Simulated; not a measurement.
# Bi6RuCs, r2SCAN: a self-consistent calculation at fixed positions

Program: an electronic-structure code (development build), plane waves with its own PAW datasets. The cell is a known structure type with other elements put in, at an estimated volume. It was generated, and needn't be a real material.

## Input

Lengths are in Å, energies in eV and positions fractional. Keys for the starting density, mixing and convergence are left out.

```yaml
crystal:
  lattice:
    - [4.929857, 2.846259, 3.40668]
    - [-4.929857, 2.846259, 3.40668]
    - [0.0, -5.692506, 3.40668]
  atoms:
    - { symbol: Bi, position: [0.1926, 0.9201, 0.2905] }
    - { symbol: Bi, position: [0.2905, 0.1926, 0.9201] }
    - { symbol: Bi, position: [0.9201, 0.2905, 0.1926] }
    - { symbol: Bi, position: [0.8074, 0.0799, 0.7095] }
    - { symbol: Bi, position: [0.7095, 0.8074, 0.0799] }
    - { symbol: Bi, position: [0.0799, 0.7095, 0.8074] }
    - { symbol: Ru, position: [0.0, 0.0, 0.0] }
    - { symbol: Cs, position: [0.5, 0.5, 0.5] }
kpoints:
  mp_grid: { grid: [3, 3, 3], shift: [0.0, 0.0, 0.0] }
magnetization:
  spin_polarized: false
scf:
  occupations: { method: fermi_dirac }
  lower_state_search: "off"
hamiltonian:
  pseudopotentials: { kind: paw }
  xc: r2scan
basis:
  ecutwfc: 500
```

## Result

- Free energy: -86035.4395 eV per cell, -10754.4299 eV per atom (its zero depends on the PAW datasets)
- Energy extrapolated to zero smearing: -86035.3308 eV per cell
- Valence electrons: 115
- k-points at the start of the run: 6
- Spin: not polarised

Electrons near each atom are the smooth valence density's integral over a sphere (radii in Å: Bi 1.40, Ru 1.40, Cs 1.40). The spheres may overlap, only waves up to 11 Å⁻¹ are summed, and the values aren't ionic charges.

| Atom | Electrons |
|---|---|
| Bi 1 | 12.98 |
| Bi 2 | 12.98 |
| Bi 3 | 12.98 |
| Bi 4 | 12.98 |
| Bi 5 | 12.98 |
| Bi 6 | 12.98 |
| Ru 7 | 16.84 |
| Cs 8 | 6.69 |

Long-wave Fourier components of the smooth valence density, as its integral over the cell times exp(-iG·r), in electrons:

| h k l | d, Å | Re | Im |
|---|---|---|---|
| 0 0 1 | 6.553 | 32.6 | 0.00 |
| 0 1 0 | 6.553 | 32.6 | 0.00 |
| 1 0 0 | 6.553 | 32.6 | 0.00 |
| 0 1 -1 | 4.930 | 18.6 | 0.00 |
| 1 0 -1 | 4.930 | 18.6 | 0.00 |
| 1 -1 0 | 4.930 | 18.6 | 0.00 |
| 0 1 1 | 4.385 | 17.9 | 0.00 |
| 1 0 1 | 4.385 | 17.9 | 0.00 |
| 1 1 0 | 4.385 | 17.9 | 0.00 |
| 1 1 -1 | 3.939 | 17.6 | 0.00 |
| 1 -1 1 | 3.939 | 17.6 | 0.00 |
| 1 -1 -1 | 3.939 | 17.6 | 0.00 |
| 1 1 1 | 3.407 | -36.7 | 0.00 |
| 0 0 2 | 3.276 | -4.56 | 0.00 |

This state isn't known to be the ground state.
